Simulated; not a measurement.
# ScInAg2, a composed functional: a self-consistent calculation at fixed positions

Program: an electronic-structure code (development build), plane waves with its own PAW datasets. The cell is strained, with displaced atoms. It was generated, and needn't be a real material.

## Input

Lengths are in Å, energies in eV and positions fractional. Keys for the starting density, mixing and convergence are left out.

```yaml
crystal:
  lattice:
    - [-0.048552, 3.30711, 3.244353]
    - [3.426506, -0.089734, 3.285536]
    - [3.37594, 3.297726, -0.039168]
  atoms:
    - { symbol: Sc, position: [0.502431, 0.497278, 0.498747] }
    - { symbol: In, position: [0.010298, 0.985988, 0.996279] }
    - { symbol: Ag, position: [0.256089, 0.25308, 0.244495] }
    - { symbol: Ag, position: [0.743538, 0.764734, 0.744659] }
kpoints:
  mp_grid: { grid: [5, 5, 5], shift: [0.0, 0.5, 0.0] }
magnetization:
  spin_polarized: false
scf:
  occupations: { method: cold, width: 0.0813 }
  lower_state_search: "off"
hamiltonian:
  pseudopotentials: { kind: paw }
  xc: { exchange: { pbe: 0.37, rpbe: 0.63 }, correlation: pbe }
basis:
  ecutwfc: 420
```

## Result

- Free energy: -22933.9169 eV per cell, -5733.4792 eV per atom (its zero depends on the PAW datasets)
- Energy extrapolated to zero smearing: -22933.9168 eV per cell
- Valence electrons: 62
- k-points at the start of the run: 63
- Spin: not polarised

Electrons near each atom are the smooth valence density's integral over a sphere (radii in Å: Sc 1.40, In 1.40, Ag 1.40). The spheres may overlap, only waves up to 11 Å⁻¹ are summed, and the values aren't ionic charges.

| Atom | Electrons |
|---|---|
| Sc 1 | 9.51 |
| In 2 | 11.56 |
| Ag 3 | 18.18 |
| Ag 4 | 18.19 |

Long-wave Fourier components of the smooth valence density, as the integral over the cell of the density times exp(-iG·r), in electrons:

| h k l | d, Å | Re | Im |
|---|---|---|---|
| 0 1 0 | 3.939 | 2.63 | 0.62 |
| 1 0 0 | 3.873 | 0.40 | -0.48 |
| 0 0 1 | 3.863 | 1.59 | 0.16 |
| 1 1 1 | 3.801 | 1.62 | 0.35 |
| 0 1 1 | 3.424 | -12.2 | 1.72 |
| 1 0 1 | 3.345 | -12.0 | -1.35 |
| 1 1 0 | 3.284 | -11.9 | 1.68 |
| 1 -1 0 | 2.429 | 32.0 | 0.11 |
| 0 1 -1 | 2.372 | 31.2 | -1.41 |
| 1 2 1 | 2.370 | 31.2 | -0.64 |
| 1 0 -1 | 2.370 | 31.3 | -1.31 |
| 1 1 2 | 2.359 | 31.2 | 0.77 |
| 2 1 1 | 2.316 | 30.5 | -0.52 |
| 0 2 1 | 2.074 | -0.71 | 0.91 |

This state isn't known to be the ground state.
